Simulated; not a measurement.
# Au4Sr2O8, r2SCAN: a self-consistent calculation at fixed positions

Program: an electronic-structure code (development build), plane waves with its own PAW datasets. The cell is a slab in vacuum. It was generated, and needn't be a real material.

## Input

Lengths are in Å, energies in eV and positions fractional. Keys for the starting density, mixing and convergence are left out.

```yaml
crystal:
  lattice:
    - [6.125603, 0.0, 0.0]
    - [-0.143304, -6.110755, 0.0]
    - [0.0, 0.0, 21.33223915]
  atoms:
    - { symbol: Au, position: [0.563891, 0.530815, 0.39846354] }
    - { symbol: Au, position: [0.802144, 0.268017, 0.51745772] }
    - { symbol: Au, position: [0.535097, 0.035948, 0.39845794] }
    - { symbol: Au, position: [0.29222, 0.282455, 0.51333665] }
    - { symbol: Sr, position: [0.537909, 0.791408, 0.57471937] }
    - { symbol: Sr, position: [0.060398, 0.793919, 0.45625052] }
    - { symbol: O, position: [0.688499, 0.549686, 0.47849093] }
    - { symbol: O, position: [0.763643, 0.401813, 0.60154206] }
    - { symbol: O, position: [0.386072, 0.022808, 0.48362406] }
    - { symbol: O, position: [0.295249, 0.138447, 0.59236444] }
    - { symbol: O, position: [0.909562, 0.004659, 0.54672777] }
    - { symbol: O, position: [0.809099, 0.153606, 0.42917699] }
    - { symbol: O, position: [0.177602, 0.559302, 0.5500428] }
    - { symbol: O, position: [0.268716, 0.425726, 0.42817427] }
kpoints:
  mp_grid: { grid: [3, 3, 1], shift: [0.0, 0.5, 0.0] }
magnetization:
  spin_polarized: false
scf:
  occupations: { method: fermi_dirac }
  lower_state_search: "off"
hamiltonian:
  pseudopotentials: { kind: paw }
  xc: r2scan
efield:
  axis: 3
  dipole_correction: true
  amplitude: 0.132
basis:
  ecutwfc: 500
```

## Result

- Free energy: -64295.9176 eV per cell, -4592.5655 eV per atom (its zero depends on the PAW datasets)
- Energy extrapolated to zero smearing: -64295.7033 eV per cell
- Valence electrons: 144
- k-points at the start of the run: 5
- Spin: not polarised

Electrons near each atom are the smooth valence density's integral over a sphere (radii in Å: Au 1.40, Sr 1.40, O 0.95). The spheres may overlap, only waves up to 11 Å⁻¹ are summed, and the values aren't ionic charges.

| Atom | Electrons |
|---|---|
| Au 1 | 18.06 |
| Au 2 | 18.35 |
| Au 3 | 17.99 |
| Au 4 | 18.60 |
| Sr 5 | 7.95 |
| Sr 6 | 8.03 |
| O 7 | 5.71 |
| O 8 | 5.41 |
| O 9 | 5.81 |
| O 10 | 5.49 |
| O 11 | 5.63 |
| O 12 | 5.66 |
| O 13 | 5.54 |
| O 14 | 5.61 |

Long-wave Fourier components of the smooth valence density, as the integral over the cell of the density times exp(-iG·r), in electrons:

| h k l | d, Å | Re | Im |
|---|---|---|---|
| 0 0 1 | 21.332 | -130 | -13.1 |
| 0 0 2 | 10.666 | 92.0 | 19.3 |
| 0 0 3 | 7.111 | -45.7 | -15.5 |
| 1 0 0 | 6.124 | -29.5 | 8.06 |
| 0 1 0 | 6.111 | -3.47 | -30.3 |
| 1 0 1 | 5.886 | 27.4 | 9.58 |
| 1 0 -1 | 5.886 | 18.3 | -21.2 |
| 0 1 1 | 5.875 | 5.47 | 28.9 |
| 0 1 -1 | 5.875 | 0.83 | 28.8 |
| 0 0 4 | 5.333 | 6.66 | 3.69 |
| 1 0 2 | 5.311 | -13.3 | -23.5 |
| 1 0 -2 | 5.311 | 0.93 | 24.0 |
| 0 1 2 | 5.302 | -6.59 | -25.4 |
| 0 1 -2 | 5.302 | 1.87 | -24.8 |

This state isn't known to be the ground state.
